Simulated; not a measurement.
# IrF6K, a composed functional: a self-consistent calculation at fixed positions

Program: an electronic-structure code (development build), plane waves with its own PAW datasets. The cell is a known structure type with other elements put in, then strained and with its atoms displaced. It was generated, and needn't be a real material.

## Input

Lengths are in Å, energies in eV and positions fractional. Keys for the starting density, mixing and convergence are left out.

```yaml
crystal:
  lattice:
    - [3.693752, 2.133044, 2.424075]
    - [-3.693619, 2.132157, 2.424652]
    - [-0.000701, -4.265091, 2.424276]
  atoms:
    - { symbol: Ir, position: [0.011635, 0.015299, 0.983502] }
    - { symbol: F, position: [0.249848, 0.342945, 0.945354] }
    - { symbol: F, position: [0.95261, 0.246053, 0.335083] }
    - { symbol: F, position: [0.345994, 0.944531, 0.253244] }
    - { symbol: F, position: [0.764557, 0.657688, 0.050949] }
    - { symbol: F, position: [0.052665, 0.780732, 0.665808] }
    - { symbol: F, position: [0.669497, 0.051068, 0.754868] }
    - { symbol: K, position: [0.490668, 0.503687, 0.509609] }
kpoints:
  mp_grid: { grid: [4, 4, 4], shift: [0.0, 0.0, 0.0] }
magnetization:
  spin_polarized: false
scf:
  occupations: { method: fermi_dirac, width: 0.0388 }
  lower_state_search: "off"
hamiltonian:
  pseudopotentials: { kind: paw }
  xc: { exchange: b88, correlation: vwn5 }
basis:
  ecutwfc: 420
```

## Result

- Free energy: -18541.8787 eV per cell, -2317.7348 eV per atom (its zero depends on the PAW datasets)
- Energy extrapolated to zero smearing: -18541.8228 eV per cell
- Valence electrons: 68
- k-points at the start of the run: 36
- Spin: not polarised

Electrons near each atom are the smooth valence density's integral over a sphere (radii in Å: Ir 1.40, F 0.96, K 1.40). The spheres may overlap, only waves up to 11 Å⁻¹ are summed, and the values aren't ionic charges.

| Atom | Electrons |
|---|---|
| Ir 1 | 16.19 |
| F 2 | 6.70 |
| F 3 | 6.66 |
| F 4 | 6.64 |
| F 5 | 6.63 |
| F 6 | 6.72 |
| F 7 | 6.69 |
| K 8 | 7.84 |

Long-wave Fourier components of the smooth valence density, as the integral over the cell of the density times exp(-iG·r), in electrons:

| h k l | d, Å | Re | Im |
|---|---|---|---|
| 0 1 0 | 4.804 | 12.6 | -1.01 |
| 1 0 0 | 4.804 | 12.2 | -1.21 |
| 0 0 1 | 4.804 | 11.9 | 1.82 |
| 1 0 -1 | 3.694 | 14.9 | -1.15 |
| 1 -1 0 | 3.694 | 15.2 | 0.74 |
| 0 1 -1 | 3.693 | 13.2 | -2.75 |
| 0 1 1 | 3.162 | 6.19 | 0.47 |
| 1 1 0 | 3.162 | 7.75 | -1.48 |
| 1 0 1 | 3.161 | 7.57 | 0.93 |
| 1 -1 -1 | 2.929 | 13.5 | -2.89 |
| 1 1 -1 | 2.928 | 13.8 | -3.33 |
| 1 -1 1 | 2.928 | 13.8 | 2.14 |
| 1 1 1 | 2.424 | -24.3 | 1.47 |
| 0 2 0 | 2.402 | 5.96 | 0.11 |

This state isn't known to be the ground state.
